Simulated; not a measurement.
# S2HoNa, PBE: a self-consistent calculation at fixed positions

Program: an electronic-structure code (development build), plane waves with its own PAW datasets. The cell is a crystal's, with a point defect. It was generated, and needn't be a real material.

## Input

Lengths are in Å, energies in eV and positions fractional. Keys for the starting density, mixing and convergence are left out.

```yaml
crystal:
  lattice:
    - [1.990952, 3.46073, 0.017479]
    - [-2.005447, 3.469098, -0.007591]
    - [0.046753, -2.300393, 6.65364]
  atoms:
    - { symbol: S, position: [0.977664, 0.067055, 0.035599] }
    - { symbol: S, position: [0.217425, 0.269578, 0.742834] }
    - { symbol: Ho, position: [0.690935, 0.732012, 0.233804] }
    - { symbol: Na, position: [0.550738, 0.498174, 0.515297] }
kpoints:
  mp_grid: { grid: [5, 5, 3], shift: [0.5, 0.0, 0.0] }
magnetization:
  spin_polarized: false
scf:
  occupations: { method: fermi_dirac }
  lower_state_search: "off"
hamiltonian:
  pseudopotentials: { kind: paw }
  xc: pbe
basis:
  ecutwfc: 420
```

## Result

- Free energy: -14608.6190 eV per cell, -3652.1548 eV per atom (its zero depends on the PAW datasets)
- Energy extrapolated to zero smearing: -14608.2426 eV per cell
- Valence electrons: 42
- k-points at the start of the run: 38
- Spin: not polarised

Electrons near each atom are the smooth valence density's integral over a sphere (radii in Å: S 1.32, Ho 1.40, Na 1.40). The spheres may overlap, only waves up to 11 Å⁻¹ are summed, and the values aren't ionic charges.

| Atom | Electrons |
|---|---|
| S 1 | 5.33 |
| S 2 | 5.06 |
| Ho 3 | 19.06 |
| Na 4 | 8.46 |

Long-wave Fourier components of the smooth valence density, as the integral over the cell of the density times exp(-iG·r), in electrons:

| h k l | d, Å | Re | Im |
|---|---|---|---|
| 0 0 1 | 6.657 | -1.50 | -13.7 |
| 1 1 -1 | 3.412 | 1.87 | -9.13 |
| 1 0 0 | 3.412 | -8.04 | 13.2 |
| 0 1 0 | 3.412 | -6.04 | 9.94 |
| 0 0 2 | 3.328 | -7.87 | -6.20 |
| 0 1 -1 | 3.286 | -7.49 | 0.59 |
| 1 1 0 | 3.276 | -6.27 | -10.0 |
| 1 0 -1 | 3.253 | -7.26 | -4.60 |
| 1 0 1 | 2.858 | 22.3 | 3.68 |
| 1 1 -2 | 2.843 | 23.8 | 3.36 |
| 0 1 1 | 2.836 | 23.3 | 0.55 |
| 0 1 -2 | 2.631 | -4.77 | -11.6 |
| 1 1 1 | 2.621 | -10.6 | 9.83 |
| 1 0 -2 | 2.597 | -2.73 | -8.30 |

This state isn't known to be the ground state. Spin polarisation was switched off, and a magnetic state may lie much lower.
